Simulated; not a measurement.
# F6VHf, PBEsol: a self-consistent calculation at fixed positions

Program: an electronic-structure code (development build), plane waves with its own PAW datasets. The cell is strained, with displaced atoms. It was generated, and needn't be a real material.

## Input

Lengths are in Å, energies in eV and positions fractional. Keys for the starting density, mixing and convergence are left out.

```yaml
crystal:
  lattice:
    - [0.096093, 4.128704, 3.831815]
    - [3.995378, 0.111558, 3.81635]
    - [4.019454, 4.137315, 0.087482]
  atoms:
    - { symbol: F, position: [0.236755, 0.238235, 0.762736] }
    - { symbol: F, position: [0.76202, 0.722049, 0.259293] }
    - { symbol: F, position: [0.749851, 0.243749, 0.252973] }
    - { symbol: F, position: [0.244471, 0.770004, 0.738082] }
    - { symbol: F, position: [0.230559, 0.779091, 0.238988] }
    - { symbol: F, position: [0.753845, 0.252366, 0.753136] }
    - { symbol: V, position: [0.493135, 0.506148, 0.501497] }
    - { symbol: Hf, position: [0.99567, 0.99105, 0.006584] }
kpoints:
  mp_grid: { grid: [4, 4, 4], shift: [0.0, 0.5, 0.5] }
magnetization:
  spin_polarized: false
scf:
  occupations: { method: fermi_dirac }
  lower_state_search: "off"
hamiltonian:
  pseudopotentials: { kind: paw }
  xc: pbesol
basis:
  ecutwfc: 420
```

## Result

- Free energy: -23292.9220 eV per cell, -2911.6152 eV per atom (its zero depends on the PAW datasets)
- Energy extrapolated to zero smearing: -23292.7590 eV per cell
- Valence electrons: 81
- k-points at the start of the run: 32
- Spin: not polarised

Electrons near each atom are the smooth valence density's integral over a sphere (radii in Å: F 0.96, V 1.40, Hf 1.40). The spheres may overlap, only waves up to 11 Å⁻¹ are summed, and the values aren't ionic charges.

| Atom | Electrons |
|---|---|
| F 1 | 6.85 |
| F 2 | 6.85 |
| F 3 | 6.77 |
| F 4 | 6.79 |
| F 5 | 6.78 |
| F 6 | 6.74 |
| V 7 | 12.74 |
| Hf 8 | 25.22 |

Long-wave Fourier components of the smooth valence density, as its integral over the cell times exp(-iG·r), in electrons:

| h k l | d, Å | Re | Im |
|---|---|---|---|
| 1 1 1 | 4.654 | 11.7 | 0.93 |
| 0 0 1 | 4.515 | 10.9 | -0.76 |
| 1 0 0 | 4.508 | 12.9 | 0.20 |
| 0 1 0 | 4.487 | 12.2 | 1.30 |
| 1 0 1 | 4.075 | 42.4 | -1.10 |
| 0 1 1 | 3.958 | 41.9 | -0.22 |
| 1 1 0 | 3.779 | 41.2 | -0.80 |
| 1 1 2 | 2.882 | 14.3 | -0.54 |
| 2 1 1 | 2.807 | 14.1 | 0.75 |
| 1 -1 0 | 2.798 | 14.1 | -3.27 |
| 1 2 1 | 2.758 | 13.9 | -1.51 |
| 0 1 -1 | 2.736 | 13.9 | -0.10 |
| 1 0 -1 | 2.709 | 13.7 | 1.13 |
| 2 1 2 | 2.476 | 6.84 | 0.13 |

This state isn't known to be the ground state.
